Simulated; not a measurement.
# K2Rh4P4, r2SCAN: a self-consistent calculation at fixed positions

Program: an electronic-structure code (development build), plane waves with its own PAW datasets. The cell is strained, with displaced atoms. It was generated, and needn't be a real material.

## Input

Lengths are in Å, energies in eV and positions fractional. Keys for the starting density, mixing and convergence are left out.

```yaml
crystal:
  lattice:
    - [-1.900796, 1.996424, 6.526459]
    - [3.889405, 0.021699, 0.019774]
    - [0.043397, 8.04045, -0.003397]
  atoms:
    - { symbol: K, position: [0.982874, 0.976503, 0.979116] }
    - { symbol: K, position: [0.010424, 0.963702, 0.524995] }
    - { symbol: Rh, position: [0.497878, 0.204359, 0.646871] }
    - { symbol: Rh, position: [0.517574, 0.226361, 0.109424] }
    - { symbol: Rh, position: [0.490403, 0.770017, 0.853253] }
    - { symbol: Rh, position: [0.4976, 0.730459, 0.358834] }
    - { symbol: P, position: [0.694951, 0.337179, 0.34922] }
    - { symbol: P, position: [0.736008, 0.308861, 0.791723] }
    - { symbol: P, position: [0.312705, 0.581438, 0.178982] }
    - { symbol: P, position: [0.309723, 0.729012, 0.664939] }
kpoints:
  mp_grid: { grid: [3, 5, 3], shift: [0.5, 0.0, 0.0] }
magnetization:
  spin_polarized: false
scf:
  occupations: { method: fermi_dirac }
  lower_state_search: "off"
hamiltonian:
  pseudopotentials: { kind: paw }
  xc: r2scan
basis:
  ecutwfc: 500
```

## Result

- Free energy: -31787.4922 eV per cell, -3178.7492 eV per atom (its zero depends on the PAW datasets)
- Energy extrapolated to zero smearing: -31787.4251 eV per cell
- Valence electrons: 106
- k-points at the start of the run: 23
- Spin: not polarised

Electrons near each atom are the smooth valence density's integral over a sphere (radii in Å: K 1.40, Rh 1.40, P 1.39). The spheres may overlap, only waves up to 11 Å⁻¹ are summed, and the values aren't ionic charges.

| Atom | Electrons |
|---|---|
| K 1 | 7.84 |
| K 2 | 7.87 |
| Rh 3 | 17.05 |
| Rh 4 | 16.41 |
| Rh 5 | 16.66 |
| Rh 6 | 16.60 |
| P 7 | 4.71 |
| P 8 | 4.79 |
| P 9 | 4.93 |
| P 10 | 5.63 |

Long-wave Fourier components of the smooth valence density, as its integral over the cell times exp(-iG·r), in electrons:

| h k l | d, Å | Re | Im |
|---|---|---|---|
| 0 0 1 | 7.687 | 0.55 | 5.69 |
| 1 0 0 | 6.537 | -50.5 | 1.00 |
| 1 0 1 | 5.907 | -0.49 | 1.61 |
| 1 0 -1 | 4.386 | -2.12 | 1.33 |
| 0 0 2 | 3.844 | -1.59 | -0.88 |
| 1 0 2 | 3.841 | 14.1 | 0.78 |
| 0 1 0 | 3.738 | 12.3 | 1.89 |
| 1 -1 0 | 3.717 | -2.44 | -0.72 |
| 0 1 1 | 3.489 | 1.60 | 4.24 |
| 1 -1 1 | 3.451 | 1.53 | -4.01 |
| 2 0 1 | 3.386 | -1.51 | 4.08 |
| 2 0 0 | 3.268 | 49.1 | 1.25 |
| 1 -1 -1 | 3.251 | -3.53 | 4.00 |
| 0 1 -1 | 3.247 | 0.42 | -9.81 |

This state isn't known to be the ground state.
